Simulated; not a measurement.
# Zn4Pd2O8, PBE: a self-consistent calculation at fixed positions

Program: an electronic-structure code (development build), plane waves with its own PAW datasets. The cell is a crystal's, with a point defect. It was generated, and needn't be a real material.

## Input

Lengths are in Å, energies in eV and positions fractional. Keys for the starting density, mixing and convergence are left out.

```yaml
crystal:
  lattice:
    - [-0.057865, 4.329276, 4.393952]
    - [4.367879, 0.010146, 4.325941]
    - [4.29498, 4.188366, 0.083045]
  atoms:
    - { symbol: Zn, position: [0.541642, 0.51821, 0.448304] }
    - { symbol: Zn, position: [0.986288, 0.509402, 0.495159] }
    - { symbol: Pd, position: [0.502416, 0.496646, 0.98243] }
    - { symbol: Zn, position: [0.502266, 0.98017, 0.501582] }
    - { symbol: Pd, position: [0.85658, 0.885162, 0.881362] }
    - { symbol: Zn, position: [0.11915, 0.139044, 0.108938] }
    - { symbol: O, position: [0.24348, 0.256595, 0.26442] }
    - { symbol: O, position: [0.245214, 0.732326, 0.757945] }
    - { symbol: O, position: [0.213839, 0.263216, 0.754396] }
    - { symbol: O, position: [0.766529, 0.265234, 0.731061] }
    - { symbol: O, position: [0.765319, 0.232003, 0.253708] }
    - { symbol: O, position: [0.725394, 0.752201, 0.756977] }
    - { symbol: O, position: [0.223362, 0.736269, 0.250164] }
    - { symbol: O, position: [0.735744, 0.764998, 0.279694] }
kpoints:
  mp_grid: { grid: [4, 4, 4], shift: [0.0, 0.5, 0.0] }
magnetization:
  spin_polarized: false
scf:
  occupations: { method: fermi_dirac }
  lower_state_search: "off"
hamiltonian:
  pseudopotentials: { kind: paw }
  xc: pbe
basis:
  ecutwfc: 420
```

## Result

- Free energy: -31750.1331 eV per cell, -2267.8667 eV per atom (its zero depends on the PAW datasets)
- Energy extrapolated to zero smearing: -31749.9725 eV per cell
- Valence electrons: 132
- k-points at the start of the run: 32
- Spin: not polarised

Electrons near each atom are the smooth valence density's integral over a sphere (radii in Å: Zn 1.40, Pd 1.40, O 0.95). The spheres may overlap, only waves up to 11 Å⁻¹ are summed, and the values aren't ionic charges.

| Atom | Electrons |
|---|---|
| Zn 1 | 11.41 |
| Zn 2 | 11.82 |
| Pd 3 | 17.30 |
| Zn 4 | 11.64 |
| Pd 5 | 17.72 |
| Zn 6 | 12.55 |
| O 7 | 5.60 |
| O 8 | 5.57 |
| O 9 | 5.64 |
| O 10 | 5.65 |
| O 11 | 5.63 |
| O 12 | 5.63 |
| O 13 | 5.57 |
| O 14 | 5.74 |

Long-wave Fourier components of the smooth valence density, as its integral over the cell times exp(-iG·r), in electrons:

| h k l | d, Å | Re | Im |
|---|---|---|---|
| 1 0 0 | 5.080 | -5.84 | 8.62 |
| 1 1 1 | 4.990 | 11.5 | 6.65 |
| 0 1 0 | 4.973 | -8.46 | 4.62 |
| 0 0 1 | 4.861 | 1.98 | 1.79 |
| 0 1 1 | 4.359 | -2.96 | 1.82 |
| 1 1 0 | 4.316 | 2.23 | -0.83 |
| 1 0 1 | 4.250 | -3.88 | 0.84 |
| 1 -1 0 | 3.091 | 23.0 | 5.77 |
| 2 1 1 | 3.083 | -23.1 | -6.65 |
| 1 2 1 | 3.074 | -23.6 | 0.09 |
| 1 0 -1 | 3.061 | 15.4 | -3.66 |
| 1 1 2 | 2.998 | -17.3 | -0.75 |
| 0 1 -1 | 2.976 | 15.8 | -4.20 |
| 1 -1 -1 | 2.648 | 33.2 | 2.02 |

This state isn't known to be the ground state.
